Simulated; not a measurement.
# V4C3, a composed functional: a self-consistent calculation at fixed positions

Program: an electronic-structure code (development build), plane waves with its own PAW datasets. The cell is a known structure type with other elements put in, then strained and with its atoms displaced. It was generated, and needn't be a real material.

## Input

Lengths are in Å, energies in eV and positions fractional. Keys for the starting density, mixing and convergence are left out.

```yaml
crystal:
  lattice:
    - [3.336854, -0.007145, 0.043044]
    - [-1.674615, 2.847131, -0.006048]
    - [-1.562826, 0.996118, 8.130073]
  atoms:
    - { symbol: V, position: [0.157866, 0.866525, 0.393006] }
    - { symbol: V, position: [0.903436, 0.144677, 0.60209] }
    - { symbol: C, position: [0.232173, 0.815288, 0.654847] }
    - { symbol: C, position: [0.785685, 0.259489, 0.327819] }
    - { symbol: V, position: [0.301181, 0.777386, 0.90202] }
    - { symbol: V, position: [0.735132, 0.213583, 0.116079] }
    - { symbol: C, position: [0.001772, 0.019985, 0.981182] }
kpoints:
  mp_grid: { grid: [6, 6, 3], shift: [0.5, 0.0, 0.5] }
magnetization:
  spin_polarized: false
scf:
  occupations: { method: fermi_dirac }
  lower_state_search: "off"
hamiltonian:
  pseudopotentials: { kind: paw }
  xc:
    exchange: { pbe: { weight: 1.0, kappa: 0.992, mu: 0.1093 } }
    correlation: { pbe: { weight: 1.0, beta: 0.0762 } }
basis:
  ecutwfc: 420
```

## Result

- Free energy: -12236.4364 eV per cell, -1748.0623 eV per atom (its zero depends on the PAW datasets)
- Energy extrapolated to zero smearing: -12236.3649 eV per cell
- Valence electrons: 64
- k-points at the start of the run: 54
- Spin: not polarised

Electrons near each atom are the smooth valence density's integral over a sphere (radii in Å: V 1.40, C 1.06). The spheres may overlap, only waves up to 11 Å⁻¹ are summed, and the values aren't ionic charges.

| Atom | Electrons |
|---|---|
| V 1 | 13.09 |
| V 2 | 13.04 |
| C 3 | 4.08 |
| C 4 | 4.21 |
| V 5 | 13.12 |
| V 6 | 13.11 |
| C 7 | 4.04 |

Long-wave Fourier components of the smooth valence density, as the integral over the cell of the density times exp(-iG·r), in electrons:

| h k l | d, Å | Re | Im |
|---|---|---|---|
| 0 0 1 | 8.144 | -0.43 | -1.15 |
| 0 0 2 | 4.072 | 9.71 | 0.04 |
| 1 0 0 | 2.861 | 10.7 | -1.85 |
| 1 -1 -1 | 2.858 | 1.51 | -0.75 |
| 0 1 0 | 2.821 | 16.3 | -0.72 |
| 1 -1 0 | 2.817 | -19.3 | 1.97 |
| 1 0 -1 | 2.778 | -15.8 | 1.24 |
| 0 1 1 | 2.776 | -9.61 | 0.95 |
| 0 0 3 | 2.715 | 5.63 | 2.87 |
| 1 0 1 | 2.627 | -2.87 | 1.66 |
| 1 -1 -2 | 2.590 | -12.8 | 2.83 |
| 0 1 -1 | 2.567 | 1.73 | 0.37 |
| 1 -1 1 | 2.502 | -13.8 | 4.50 |
| 0 1 2 | 2.470 | -16.2 | 0.99 |

This state isn't known to be the ground state.
